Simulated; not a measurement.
# CH3, HSE06: a self-consistent calculation at fixed positions

Program: an electronic-structure code (development build), plane waves with its own PAW datasets. The system is an isolated atom, molecule or cluster in a periodic box.

## Input

Lengths are in Å, energies in eV and positions fractional. Keys for the starting density, mixing and convergence are left out.

```yaml
crystal:
  lattice:
    - [9.309671, 0.0, 0.0]
    - [0.0, 9.57437, 0.0]
    - [0.0, 0.0, 9.90746]
  atoms:
    - { symbol: C, position: [0.474345596, 0.481437821, 0.476525155], spin: 1.0 }
    - { symbol: H, position: [0.435599019, 0.511262412, 0.579335341] }
    - { symbol: H, position: [0.564400981, 0.420343504, 0.489649649] }
    - { symbol: H, position: [0.51758252, 0.579656496, 0.420664659] }
kpoints:
  mp_grid: { grid: [1, 1, 1], shift: [0, 0, 0] }
magnetization:
  spin_polarized: true
scf:
  occupations: { method: fermi_dirac }
hamiltonian:
  pseudopotentials: { kind: paw }
  xc: hse06
basis:
  ecutwfc: 420
```

## Result

- Free energy: -296.9307 eV per cell, -74.2327 eV per atom (its zero depends on the PAW datasets)
- Valence electrons: 7
- k-points at the start of the run: 1
- Spin: collinear
- Total spin moment of the cell: about 1.0 μB

Electrons near each atom are the smooth valence density's integral over a sphere (radii in Å: C 1.06, H 0.66). The spheres may overlap, only waves up to 11 Å⁻¹ are summed, and the values aren't ionic charges. The spin moments are the program's own, from other spheres that don't overlap.

| Atom | Electrons | Spin moment, μB |
|---|---|---|
| C 1 | 4.14 | 0.16 |
| H 2 | 0.84 | 0.00 |
| H 3 | 0.95 | 0.00 |
| H 4 | 0.79 | 0.00 |

Long-wave Fourier components of the smooth valence density, as its integral over the cell times exp(-iG·r), in electrons:

| h k l | d, Å | Re | Im |
|---|---|---|---|
| 0 0 1 | 9.908 | -6.41 | -0.66 |
| 0 1 0 | 9.574 | -6.39 | -0.40 |
| 1 0 0 | 9.310 | -6.42 | -0.56 |
| 0 1 1 | 6.885 | 5.93 | 0.98 |
| 0 1 -1 | 6.885 | 5.79 | -0.14 |
| 1 0 1 | 6.784 | 6.01 | 1.12 |
| 1 0 -1 | 6.784 | 5.76 | -0.14 |
| 1 1 0 | 6.675 | 5.94 | 0.91 |
| 1 -1 0 | 6.675 | 5.80 | 0.22 |
| 1 1 1 | 5.536 | -5.65 | -1.38 |
| 1 1 -1 | 5.536 | -5.26 | -0.35 |
| 1 -1 1 | 5.536 | -5.36 | -0.69 |
| 1 -1 -1 | 5.536 | -5.27 | 0.44 |
| 0 0 2 | 4.954 | 4.92 | 1.08 |

This state isn't known to be the ground state.
